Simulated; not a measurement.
# K3AgCdAs2, a composed functional: a self-consistent calculation at fixed positions

Program: an electronic-structure code (development build), plane waves with its own PAW datasets. The cell is a crystal's, with a point defect. It was generated, and needn't be a real material.

## Input

Lengths are in Å, energies in eV and positions fractional. Keys for the starting density, mixing and convergence are left out.

```yaml
crystal:
  lattice:
    - [5.820106, 0.054795, 0.042075]
    - [-2.862599, 5.048349, -0.107944]
    - [-2.82716, 1.504543, 9.107439]
  atoms:
    - { symbol: K, position: [0.227726, 0.804677, 0.621142] }
    - { symbol: Ag, position: [0.776217, 0.212451, 0.37634] }
    - { symbol: K, position: [0.390011, 0.625202, 0.170315] }
    - { symbol: K, position: [0.590865, 0.377946, 0.817559] }
    - { symbol: Cd, position: [0.975131, 0.970883, 0.002459] }
    - { symbol: As, position: [0.099067, 0.911816, 0.263531] }
    - { symbol: As, position: [0.956658, 0.08374, 0.755002] }
kpoints:
  mp_grid: { grid: [4, 4, 2], shift: [0.0, 0.5, 0.5] }
magnetization:
  spin_polarized: false
scf:
  occupations: { method: fermi_dirac }
  lower_state_search: "off"
hamiltonian:
  pseudopotentials: { kind: paw }
  xc:
    exchange: { pbe: { weight: 1.0, kappa: 1.283, mu: 0.2193 } }
    correlation: pbesol
basis:
  ecutwfc: 420
```

## Result

- Free energy: -30241.8613 eV per cell, -4320.2659 eV per atom (its zero depends on the PAW datasets)
- Energy extrapolated to zero smearing: -30241.8506 eV per cell
- Valence electrons: 96
- k-points at the start of the run: 16
- Spin: not polarised

Electrons near each atom are the smooth valence density's integral over a sphere (radii in Å: K 1.40, Ag 1.40, Cd 1.40, As 1.40). The spheres may overlap, only waves up to 11 Å⁻¹ are summed, and the values aren't ionic charges.

| Atom | Electrons |
|---|---|
| K 1 | 7.82 |
| Ag 2 | 17.78 |
| K 3 | 7.82 |
| K 4 | 7.84 |
| Cd 5 | 19.02 |
| As 6 | 13.94 |
| As 7 | 14.12 |

Long-wave Fourier components of the smooth valence density, as its integral over the cell times exp(-iG·r), in electrons:

| h k l | d, Å | Re | Im |
|---|---|---|---|
| 0 0 1 | 9.153 | 6.68 | -6.98 |
| 0 1 0 | 5.020 | 35.3 | -5.77 |
| 1 0 0 | 5.001 | 32.4 | 7.11 |
| 1 -1 -1 | 4.899 | 35.2 | -11.7 |
| 1 0 -1 | 4.779 | 10.9 | -3.58 |
| 1 -1 0 | 4.750 | 12.0 | 0.20 |
| 0 1 1 | 4.705 | 13.6 | 7.80 |
| 0 0 2 | 4.576 | -16.1 | 11.0 |
| 0 1 -1 | 4.149 | 1.11 | 9.88 |
| 1 0 1 | 4.080 | 6.26 | -3.49 |
| 1 -1 -2 | 3.988 | -1.17 | 9.27 |
| 1 -1 1 | 3.756 | 26.9 | 9.11 |
| 1 0 -2 | 3.741 | 25.4 | 2.25 |
| 0 1 2 | 3.663 | 26.2 | 6.54 |

This state isn't known to be the ground state.
